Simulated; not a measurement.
# Fe2Ge6, a composed functional: a self-consistent calculation at fixed positions

Program: an electronic-structure code (development build), plane waves with its own PAW datasets. The cell is a known structure type with other elements put in, then strained and with its atoms displaced. It was generated, and needn't be a real material.

## Input

Lengths are in Å, energies in eV and positions fractional. Keys for the starting density, mixing and convergence are left out.

```yaml
crystal:
  lattice:
    - [5.974232, 0.021403, 0.015377]
    - [-2.96858, 5.01445, -0.128657]
    - [0.011635, -0.10569, 4.330879]
  atoms:
    - { symbol: Fe, position: [0.298779, 0.660402, 0.266087] }
    - { symbol: Fe, position: [0.642328, 0.303735, 0.743003] }
    - { symbol: Ge, position: [0.739492, 0.861517, 0.743317] }
    - { symbol: Ge, position: [0.880678, 0.733024, 0.229618] }
    - { symbol: Ge, position: [0.130374, 0.843846, 0.740301] }
    - { symbol: Ge, position: [0.297552, 0.156456, 0.211554] }
    - { symbol: Ge, position: [0.142431, 0.257128, 0.755604] }
    - { symbol: Ge, position: [0.854103, 0.152448, 0.264481] }
kpoints:
  mp_grid: { grid: [4, 4, 4], shift: [0.0, 0.0, 0.0] }
magnetization:
  spin_polarized: false
scf:
  occupations: { method: gaussian, width: 0.0873 }
  lower_state_search: "off"
hamiltonian:
  pseudopotentials: { kind: paw }
  xc:
    exchange: { pbe: { weight: 1.0, kappa: 1.104, mu: 0.2189 } }
    correlation: lda
basis:
  ecutwfc: 420
```

## Result

- Free energy: -35010.9815 eV per cell, -4376.3727 eV per atom (its zero depends on the PAW datasets)
- Energy extrapolated to zero smearing: -35010.9590 eV per cell
- Valence electrons: 116
- k-points at the start of the run: 36
- Spin: not polarised

Electrons near each atom are the smooth valence density's integral over a sphere (radii in Å: Fe 1.40, Ge 1.40). The spheres may overlap, only waves up to 11 Å⁻¹ are summed, and the values aren't ionic charges.

| Atom | Electrons |
|---|---|
| Fe 1 | 15.27 |
| Fe 2 | 15.30 |
| Ge 3 | 13.33 |
| Ge 4 | 13.30 |
| Ge 5 | 13.37 |
| Ge 6 | 13.23 |
| Ge 7 | 13.34 |
| Ge 8 | 13.17 |

Long-wave Fourier components of the smooth valence density, as its integral over the cell times exp(-iG·r), in electrons:

| h k l | d, Å | Re | Im |
|---|---|---|---|
| 1 0 0 | 5.151 | 14.5 | -2.39 |
| 1 -1 0 | 5.117 | 9.64 | -4.11 |
| 0 1 0 | 5.021 | 14.0 | -2.09 |
| 0 0 1 | 4.327 | 0.42 | 0.50 |
| 0 1 -1 | 3.359 | -8.18 | -5.75 |
| 1 -1 1 | 3.353 | 13.3 | 1.04 |
| 1 0 -1 | 3.346 | 10.4 | 0.34 |
| 1 0 1 | 3.281 | -9.93 | -3.66 |
| 1 -1 -1 | 3.257 | -5.62 | -8.52 |
| 0 1 1 | 3.202 | 9.74 | 2.21 |
| 2 -1 0 | 2.987 | 7.47 | 3.87 |
| 1 1 0 | 2.929 | 8.84 | 11.5 |
| 1 -2 0 | 2.911 | 8.44 | 0.57 |
| 2 0 0 | 2.575 | -31.0 | -0.59 |

This state isn't known to be the ground state.
